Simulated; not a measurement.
# PbI2, PBEsol with spin-orbit coupling: a self-consistent calculation at fixed positions

Program: an electronic-structure code (development build), plane waves with its own PAW datasets. The cell matches entry 9009142 of the Crystallography Open Database, at 1.004 times its volume per atom.

## Input

Lengths are in Å, energies in eV and positions fractional. Keys for the starting density, mixing and convergence are left out.

```yaml
crystal:
  lattice:
    - [4.562617, 0.0, 0.0]
    - [-2.281309, 3.951345, 0.0]
    - [-2.281309, 1.317112, 6.987603]
  atoms:
    - { symbol: Pb, position: [0.0, 0.0, 0.0] }
    - { symbol: I, position: [0.245, 0.755, 0.735] }
    - { symbol: I, position: [0.755, 0.245, 0.265] }
kpoints:
  mp_grid: { grid: [5, 5, 3], shift: [0.5, 0.5, 0.5] }
magnetization:
  noncollinear: true
  spin_orbit: true
scf:
  occupations: { method: gaussian, width: 0.1141 }
hamiltonian:
  pseudopotentials: { kind: paw_fr }
  xc: pbesol
basis:
  ecutwfc: 420
```

## Result

- Free energy: -26664.9039 eV per cell, -8888.3013 eV per atom (its zero depends on the PAW datasets)
- Energy extrapolated to zero smearing: -26664.9039 eV per cell
- Valence electrons: 48
- k-points at the start of the run: 24
- Spin: spinor wavefunctions, with every site's spin moment under 0.01 μB

Electrons near each atom are the smooth valence density's integral over a sphere (radii in Å: Pb 1.40, I 1.40). The spheres may overlap, only waves up to 11 Å⁻¹ are summed, and the values aren't ionic charges.

| Atom | Electrons |
|---|---|
| Pb 1 | 11.87 |
| I 2 | 15.06 |
| I 3 | 15.06 |

Long-wave Fourier components of the smooth valence density, as its integral over the cell times exp(-iG·r), in electrons:

| h k l | d, Å | Re | Im |
|---|---|---|---|
| 0 0 1 | 6.988 | 9.22 | 0.00 |
| 0 1 0 | 3.883 | 9.99 | 0.00 |
| 1 0 0 | 3.883 | 9.99 | 0.00 |
| 1 -1 -1 | 3.883 | 9.99 | 0.00 |
| 0 1 1 | 3.697 | -14.7 | 0.00 |
| 1 0 -1 | 3.697 | -14.7 | 0.00 |
| 1 -1 0 | 3.697 | -14.7 | 0.00 |
| 0 0 2 | 3.494 | -13.8 | 0.00 |
| 0 1 -1 | 3.155 | 28.8 | 0.00 |
| 1 0 1 | 3.155 | 28.8 | 0.00 |
| 1 -1 -2 | 3.155 | 28.8 | 0.00 |
| 0 1 2 | 2.876 | 10.1 | 0.00 |
| 1 0 -2 | 2.876 | 10.1 | 0.00 |
| 1 -1 1 | 2.876 | 10.1 | 0.00 |

This state isn't known to be the ground state.
